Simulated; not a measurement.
# H8Ca4, a composed functional: a self-consistent calculation at fixed positions

Program: an electronic-structure code (development build), plane waves with its own PAW datasets. The cell is strained, with displaced atoms. It was generated, and needn't be a real material. It carries a charge of +1 e.

## Input

Lengths are in Å, energies in eV and positions fractional. Keys for the starting density, mixing and convergence are left out.

```yaml
crystal:
  lattice:
    - [5.891437, 0.004286, 0.044638]
    - [0.00259, 3.520438, 0.037065]
    - [0.051049, 0.070134, 6.509946]
  atoms:
    - { symbol: H, position: [0.344361, 0.252286, 0.431875] }
    - { symbol: H, position: [0.13666, 0.748875, 0.921679] }
    - { symbol: H, position: [0.8552, 0.232391, 0.070803] }
    - { symbol: H, position: [0.639701, 0.762362, 0.577129] }
    - { symbol: Ca, position: [0.246733, 0.24432, 0.104196] }
    - { symbol: Ca, position: [0.265761, 0.749367, 0.607188] }
    - { symbol: Ca, position: [0.742142, 0.25162, 0.401321] }
    - { symbol: Ca, position: [0.769273, 0.743933, 0.896839] }
    - { symbol: H, position: [0.975438, 0.250001, 0.675698] }
    - { symbol: H, position: [0.515852, 0.745637, 0.175699] }
    - { symbol: H, position: [0.474177, 0.256635, 0.83205] }
    - { symbol: H, position: [0.02075, 0.740686, 0.330808] }
kpoints:
  mp_grid: { grid: [3, 5, 3], shift: [0.0, 0.0, 0.5] }
magnetization:
  spin_polarized: false
scf:
  occupations: { method: gaussian, width: 0.0173 }
  lower_state_search: "off"
hamiltonian:
  pseudopotentials: { kind: paw }
  xc:
    exchange: { pbe: { weight: 1.0, kappa: 0.949, mu: 0.1769 } }
    correlation: pbe
total_charge: 1
basis:
  ecutwfc: 420
```

## Result

- Free energy: -7362.5233 eV per cell, -613.5436 eV per atom (its zero depends on the PAW datasets)
- Energy extrapolated to zero smearing: -7362.5229 eV per cell
- Valence electrons: 47
- k-points at the start of the run: 23
- Spin: not polarised

Electrons near each atom are the smooth valence density's integral over a sphere (radii in Å: H 0.66, Ca 1.40). The spheres may overlap, only waves up to 11 Å⁻¹ are summed, and the values aren't ionic charges.

| Atom | Electrons |
|---|---|
| H 1 | 0.66 |
| H 2 | 0.67 |
| H 3 | 0.66 |
| H 4 | 0.67 |
| Ca 5 | 8.46 |
| Ca 6 | 8.49 |
| Ca 7 | 8.46 |
| Ca 8 | 8.48 |
| H 9 | 0.60 |
| H 10 | 0.60 |
| H 11 | 0.60 |
| H 12 | 0.60 |

Long-wave Fourier components of the smooth valence density, as the integral over the cell of the density times exp(-iG·r), in electrons:

| h k l | d, Å | Re | Im |
|---|---|---|---|
| 0 0 1 | 6.508 | -0.05 | 0.42 |
| 1 0 0 | 5.891 | 0.01 | -0.10 |
| 1 0 1 | 4.401 | 1.99 | 0.03 |
| 1 0 -1 | 4.334 | 2.13 | -0.41 |
| 0 1 0 | 3.520 | -0.07 | 0.02 |
| 0 0 2 | 3.254 | 6.73 | -0.12 |
| 0 1 1 | 3.124 | -12.7 | -0.06 |
| 0 1 -1 | 3.069 | 12.7 | 0.37 |
| 1 1 0 | 3.023 | -0.01 | -0.06 |
| 1 -1 0 | 3.020 | 0.02 | -0.56 |
| 2 0 0 | 2.946 | -19.8 | 1.71 |
| 1 0 2 | 2.867 | -18.5 | 1.52 |
| 1 0 -2 | 2.830 | 18.3 | -0.33 |
| 1 1 1 | 2.770 | -14.7 | 0.65 |

This state isn't known to be the ground state.
